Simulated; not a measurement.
# Fe2Sr3F5Cl2, r2SCAN: a self-consistent calculation at fixed positions

Program: an electronic-structure code (development build), plane waves with its own PAW datasets. The cell is a known structure type with other elements put in, at an estimated volume. It was generated, and needn't be a real material.

## Input

Lengths are in Å, energies in eV and positions fractional. Keys for the starting density, mixing and convergence are left out.

```yaml
crystal:
  lattice:
    - [0.0, 3.997606, 0.0]
    - [3.997606, 0.0, 0.0]
    - [1.998803, 1.998803, -12.022871]
  atoms:
    - { symbol: Fe, position: [0.42101, 0.42101, 0.15798] }
    - { symbol: Fe, position: [0.57899, 0.57899, 0.84202] }
    - { symbol: Sr, position: [0.0, 0.0, 0.0] }
    - { symbol: F, position: [0.5, 0.5, 0.0] }
    - { symbol: Cl, position: [0.29498, 0.29498, 0.41004] }
    - { symbol: Cl, position: [0.70502, 0.70502, 0.58996] }
    - { symbol: F, position: [0.0901, 0.5901, 0.8198] }
    - { symbol: F, position: [0.5901, 0.0901, 0.8198] }
    - { symbol: F, position: [0.9099, 0.4099, 0.1802] }
    - { symbol: F, position: [0.4099, 0.9099, 0.1802] }
    - { symbol: Sr, position: [0.15742, 0.15742, 0.68516] }
    - { symbol: Sr, position: [0.84258, 0.84258, 0.31484] }
kpoints:
  mp_grid: { grid: [5, 5, 2], shift: [0.0, 0.0, 0.5] }
magnetization:
  spin_polarized: false
scf:
  occupations: { method: fermi_dirac }
  lower_state_search: "off"
hamiltonian:
  pseudopotentials: { kind: paw }
  xc: r2scan
basis:
  ecutwfc: 500
```

## Result

- Free energy: -25862.4734 eV per cell, -2155.2061 eV per atom (its zero depends on the PAW datasets)
- Energy extrapolated to zero smearing: -25862.3610 eV per cell
- Valence electrons: 111
- k-points at the start of the run: 15
- Spin: not polarised

Electrons near each atom are the smooth valence density's integral over a sphere (radii in Å: Fe 1.40, Sr 1.40, F 0.96, Cl 1.28). The spheres may overlap, only waves up to 11 Å⁻¹ are summed, and the values aren't ionic charges.

| Atom | Electrons |
|---|---|
| Fe 1 | 16.19 |
| Fe 2 | 16.19 |
| Sr 3 | 7.98 |
| F 4 | 6.81 |
| Cl 5 | 6.27 |
| Cl 6 | 6.27 |
| F 7 | 6.78 |
| F 8 | 6.78 |
| F 9 | 6.78 |
| F 10 | 6.78 |
| Sr 11 | 8.02 |
| Sr 12 | 8.02 |

Long-wave Fourier components of the smooth valence density, as its integral over the cell times exp(-iG·r), in electrons:

| h k l | d, Å | Re | Im |
|---|---|---|---|
| 0 0 1 | 12.023 | 26.3 | 0.00 |
| 0 0 2 | 6.011 | -19.9 | 0.00 |
| 0 0 3 | 4.008 | -24.6 | 0.00 |
| 0 1 0 | 3.943 | -19.2 | 0.00 |
| 0 1 1 | 3.943 | -19.2 | 0.00 |
| 1 0 0 | 3.943 | -19.2 | 0.00 |
| 1 0 1 | 3.943 | -19.2 | 0.00 |
| 0 1 2 | 3.577 | -6.78 | 0.00 |
| 0 1 -1 | 3.577 | -6.78 | 0.00 |
| 1 0 2 | 3.577 | -6.78 | 0.00 |
| 1 0 -1 | 3.577 | -6.78 | 0.00 |
| 0 1 3 | 3.074 | 12.7 | 0.00 |
| 0 1 -2 | 3.074 | 12.7 | 0.00 |
| 1 0 3 | 3.074 | 12.7 | 0.00 |

This state isn't known to be the ground state.
